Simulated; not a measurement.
# S8Ba4Cd4, revPBE: a self-consistent calculation at fixed positions

Program: an electronic-structure code (development build), plane waves with its own PAW datasets. The cell is a known structure type with other elements put in, at an estimated volume, with no exact symmetry. It was generated, and needn't be a real material.

## Input

Lengths are in Å, energies in eV and positions fractional. Keys for the starting density, mixing and convergence are left out.

```yaml
crystal:
  lattice:
    - [7.18269181, 0.01684213, -0.04180605]
    - [0.00964269, 4.14574849, 0.0017194]
    - [-0.07995172, 0.00574471, 13.83126597]
  atoms:
    - { symbol: S, position: [0.408804, 0.276659, 0.265163] }
    - { symbol: S, position: [0.125773, 0.76403, 0.749774] }
    - { symbol: S, position: [0.885308, 0.262076, 0.241845] }
    - { symbol: S, position: [0.602101, 0.789034, 0.756073] }
    - { symbol: Ba, position: [0.136591, 0.743035, 0.363462] }
    - { symbol: Ba, position: [0.358821, 0.244027, 0.868251] }
    - { symbol: Ba, position: [0.603721, 0.785182, 0.125998] }
    - { symbol: Ba, position: [0.890581, 0.302689, 0.63338] }
    - { symbol: S, position: [0.237708, 0.724673, 0.022681] }
    - { symbol: S, position: [0.275455, 0.194666, 0.528446] }
    - { symbol: S, position: [0.766606, 0.699194, 0.457901] }
    - { symbol: S, position: [0.768587, 0.305368, 0.962967] }
    - { symbol: Cd, position: [0.135695, 0.18705, 0.103667] }
    - { symbol: Cd, position: [0.384834, 0.714549, 0.63503] }
    - { symbol: Cd, position: [0.628505, 0.235164, 0.382467] }
    - { symbol: Cd, position: [0.908861, 0.722458, 0.892762] }
kpoints:
  mp_grid: { grid: [3, 4, 2], shift: [0.0, 0.5, 0.5] }
magnetization:
  spin_polarized: false
scf:
  occupations: { method: fermi_dirac }
  lower_state_search: "off"
hamiltonian:
  pseudopotentials: { kind: paw }
  xc: revpbe
basis:
  ecutwfc: 420
```

## Result

- Free energy: -64122.5143 eV per cell, -4007.6571 eV per atom (its zero depends on the PAW datasets)
- Energy extrapolated to zero smearing: -64122.5143 eV per cell
- Valence electrons: 168
- k-points at the start of the run: 12
- Spin: not polarised

Electrons near each atom are the smooth valence density's integral over a sphere (radii in Å: S 1.32, Ba 1.40, Cd 1.40). The spheres may overlap, only waves up to 11 Å⁻¹ are summed, and the values aren't ionic charges.

| Atom | Electrons |
|---|---|
| S 1 | 5.49 |
| S 2 | 5.46 |
| S 3 | 5.32 |
| S 4 | 5.44 |
| Ba 5 | 7.39 |
| Ba 6 | 7.41 |
| Ba 7 | 7.38 |
| Ba 8 | 7.37 |
| S 9 | 5.47 |
| S 10 | 5.31 |
| S 11 | 5.41 |
| S 12 | 5.45 |
| Cd 13 | 18.74 |
| Cd 14 | 18.86 |
| Cd 15 | 18.91 |
| Cd 16 | 18.84 |

Long-wave Fourier components of the smooth valence density, as the integral over the cell of the density times exp(-iG·r), in electrons:

| h k l | d, Å | Re | Im |
|---|---|---|---|
| 0 0 1 | 13.831 | 3.92 | 1.99 |
| 1 0 0 | 7.182 | 0.79 | -4.96 |
| 0 0 2 | 6.915 | 3.66 | 2.80 |
| 1 0 -1 | 6.404 | 21.9 | -6.02 |
| 1 0 1 | 6.344 | 31.2 | -2.99 |
| 1 0 -2 | 5.011 | 40.8 | -2.40 |
| 1 0 2 | 4.953 | -26.3 | 4.77 |
| 0 0 3 | 4.610 | 11.5 | -4.61 |
| 0 1 0 | 4.146 | -0.86 | 1.00 |
| 0 1 1 | 3.972 | -33.6 | -5.60 |
| 0 1 -1 | 3.970 | 41.8 | 10.5 |
| 1 0 -3 | 3.900 | -10.8 | -7.36 |
| 1 0 3 | 3.859 | -17.5 | 3.25 |
| 1 1 0 | 3.598 | 3.27 | -3.00 |

This state isn't known to be the ground state.
